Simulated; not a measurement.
# TeCo3O6, PBE +U: a self-consistent calculation at fixed positions

Program: an electronic-structure code (development build), plane waves with its own PAW datasets. The cell is a known structure type with other elements put in, then strained and with its atoms displaced. It was generated, and needn't be a real material.

## Input

Lengths are in Å, energies in eV and positions fractional. Keys for the starting density, mixing and convergence are left out.

```yaml
crystal:
  lattice:
    - [2.543756, 4.496379, -0.02706]
    - [-2.513433, 4.478872, -0.133126]
    - [-2.428265, 1.404043, 4.509228]
  atoms:
    - { symbol: Te, position: [0.69595, 0.571612, 0.124385] }
    - { symbol: Co, position: [0.505484, 0.960939, 0.530309], spin: 2.05 }
    - { symbol: Co, position: [0.215848, 0.566087, 0.624295], spin: 2.05 }
    - { symbol: Co, position: [0.997444, 0.964731, 0.02612], spin: -2.05 }
    - { symbol: O, position: [0.90026, 0.494531, 0.835174] }
    - { symbol: O, position: [0.585583, 0.098277, 0.847456] }
    - { symbol: O, position: [0.329125, 0.7648, 0.874673] }
    - { symbol: O, position: [0.440422, 0.736759, 0.333968] }
    - { symbol: O, position: [0.819597, 0.117406, 0.34037] }
    - { symbol: O, position: [0.132217, 0.454258, 0.348609] }
kpoints:
  mp_grid: { grid: [4, 5, 4], shift: [0.5, 0.5, 0.5] }
magnetization:
  spin_polarized: true
scf:
  occupations: { method: fermi_dirac }
  lower_state_search: "off"
hamiltonian:
  pseudopotentials: { kind: paw }
  xc: pbe
  hubbard:
    projectors: atomic
    sites: [{ species: Co, l: d, u: 1.97, j: 0.74 }]
basis:
  ecutwfc: 420
```

## Result

- Free energy: -25753.5017 eV per cell, -2575.3502 eV per atom (its zero depends on the PAW datasets)
- Valence electrons: 103
- Spin: collinear
- Total spin moment of the cell: about 3.0 μB

Electrons near each atom are the smooth valence density's integral over a sphere (radii in Å: Te 1.40, Co 1.39, O 0.95). The spheres may overlap, only waves up to 11 Å⁻¹ are summed, and the values aren't ionic charges. The spin moments are the program's own, from other spheres that don't overlap.

| Atom | Electrons | Spin moment, μB |
|---|---|---|
| Te 1 | 15.58 | 0.01 |
| Co 2 | 16.71 | 2.42 |
| Co 3 | 16.82 | 2.37 |
| Co 4 | 16.84 | -2.29 |
| O 5 | 5.77 | 0.06 |
| O 6 | 5.71 | 0.03 |
| O 7 | 5.91 | 0.03 |
| O 8 | 5.85 | 0.04 |
| O 9 | 5.82 | 0.01 |
| O 10 | 5.70 | 0.09 |

Long-wave Fourier components of the smooth valence density, as its integral over the cell times exp(-iG·r), in electrons:

| h k l | d, Å | Re | Im |
|---|---|---|---|
| 0 0 1 | 4.584 | -0.78 | 1.47 |
| 1 1 0 | 4.310 | 2.23 | 1.50 |
| 1 0 0 | 4.230 | -2.69 | -2.18 |
| 0 1 1 | 4.117 | 1.84 | 0.14 |
| 0 1 0 | 3.793 | 2.45 | 18.7 |
| 1 1 1 | 3.696 | 6.96 | -18.5 |
| 1 0 -1 | 3.686 | 5.31 | 19.3 |
| 1 1 -1 | 2.777 | 32.1 | -4.56 |
| 1 0 1 | 2.738 | 29.0 | 11.8 |
| 0 1 2 | 2.638 | 30.5 | 14.3 |
| 2 1 0 | 2.583 | 33.0 | 7.90 |
| 1 2 1 | 2.565 | 31.1 | 11.9 |
| 1 -1 -1 | 2.527 | 27.1 | -4.29 |
| 0 1 -1 | 2.389 | 4.81 | 2.07 |

This state isn't known to be the ground state.
